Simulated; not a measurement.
# Ta2Al2O7, PBE: a self-consistent calculation at fixed positions

Program: an electronic-structure code (development build), plane waves with its own PAW datasets. The cell is a crystal's, with a point defect. It was generated, and needn't be a real material.

## Input

Lengths are in Å, energies in eV and positions fractional. Keys for the starting density, mixing and convergence are left out.

```yaml
crystal:
  lattice:
    - [0.056736, 3.677863, -0.023492]
    - [5.848892, -1.747764, 0.043804]
    - [1.870936, 0.067739, -6.374863]
  atoms:
    - { symbol: Ta, position: [0.082647, 0.227226, 0.788796] }
    - { symbol: Ta, position: [0.907777, 0.778116, 0.226487] }
    - { symbol: Al, position: [0.22824, 0.37833, 0.182827] }
    - { symbol: Al, position: [0.798434, 0.591755, 0.819546] }
    - { symbol: O, position: [0.161381, 0.303394, 0.494371] }
    - { symbol: O, position: [0.867388, 0.716971, 0.525504] }
    - { symbol: O, position: [0.239086, 0.532228, 0.834409] }
    - { symbol: O, position: [0.735381, 0.472413, 0.13108] }
    - { symbol: O, position: [0.090342, 0.119265, 0.136718] }
    - { symbol: O, position: [0.9325, 0.884188, 0.905917] }
    - { symbol: O, position: [0.378681, 0.731151, 0.209563] }
kpoints:
  mp_grid: { grid: [5, 3, 3], shift: [0.0, 0.0, 0.0] }
magnetization:
  spin_polarized: false
scf:
  occupations: { method: fermi_dirac }
  lower_state_search: "off"
hamiltonian:
  pseudopotentials: { kind: paw }
  xc: pbe
basis:
  ecutwfc: 420
```

## Result

- Free energy: -24921.2507 eV per cell, -2265.5682 eV per atom (its zero depends on the PAW datasets)
- Energy extrapolated to zero smearing: -24921.2471 eV per cell
- Valence electrons: 74
- k-points at the start of the run: 23
- Spin: not polarised

Electrons near each atom are the smooth valence density's integral over a sphere (radii in Å: Ta 1.40, Al 1.40, O 0.95). The spheres may overlap, only waves up to 11 Å⁻¹ are summed, and the values aren't ionic charges.

| Atom | Electrons |
|---|---|
| Ta 1 | 11.73 |
| Ta 2 | 12.32 |
| Al 3 | 3.95 |
| Al 4 | 3.57 |
| O 5 | 5.70 |
| O 6 | 5.73 |
| O 7 | 5.93 |
| O 8 | 5.89 |
| O 9 | 5.94 |
| O 10 | 5.85 |
| O 11 | 5.96 |

Long-wave Fourier components of the smooth valence density, as its integral over the cell times exp(-iG·r), in electrons:

| h k l | d, Å | Re | Im |
|---|---|---|---|
| 0 0 1 | 6.385 | 11.0 | -5.23 |
| 0 1 0 | 5.647 | -5.85 | 5.39 |
| 0 1 1 | 4.964 | 16.7 | -0.81 |
| 0 1 -1 | 3.748 | -10.3 | 1.99 |
| 1 0 0 | 3.523 | 24.0 | -4.10 |
| 1 -1 0 | 3.469 | 20.9 | 3.15 |
| 1 0 1 | 3.221 | 8.59 | 4.10 |
| 0 0 2 | 3.192 | -9.74 | -3.02 |
| 0 1 2 | 3.180 | 1.09 | -2.14 |
| 1 -1 -1 | 3.146 | 11.9 | -0.41 |
| 1 0 -1 | 2.964 | -4.57 | -3.36 |
| 1 -1 1 | 2.959 | -8.92 | 0.43 |
| 0 2 1 | 2.895 | 10.0 | 3.82 |
| 0 2 0 | 2.824 | -14.2 | 0.19 |

This state isn't known to be the ground state.
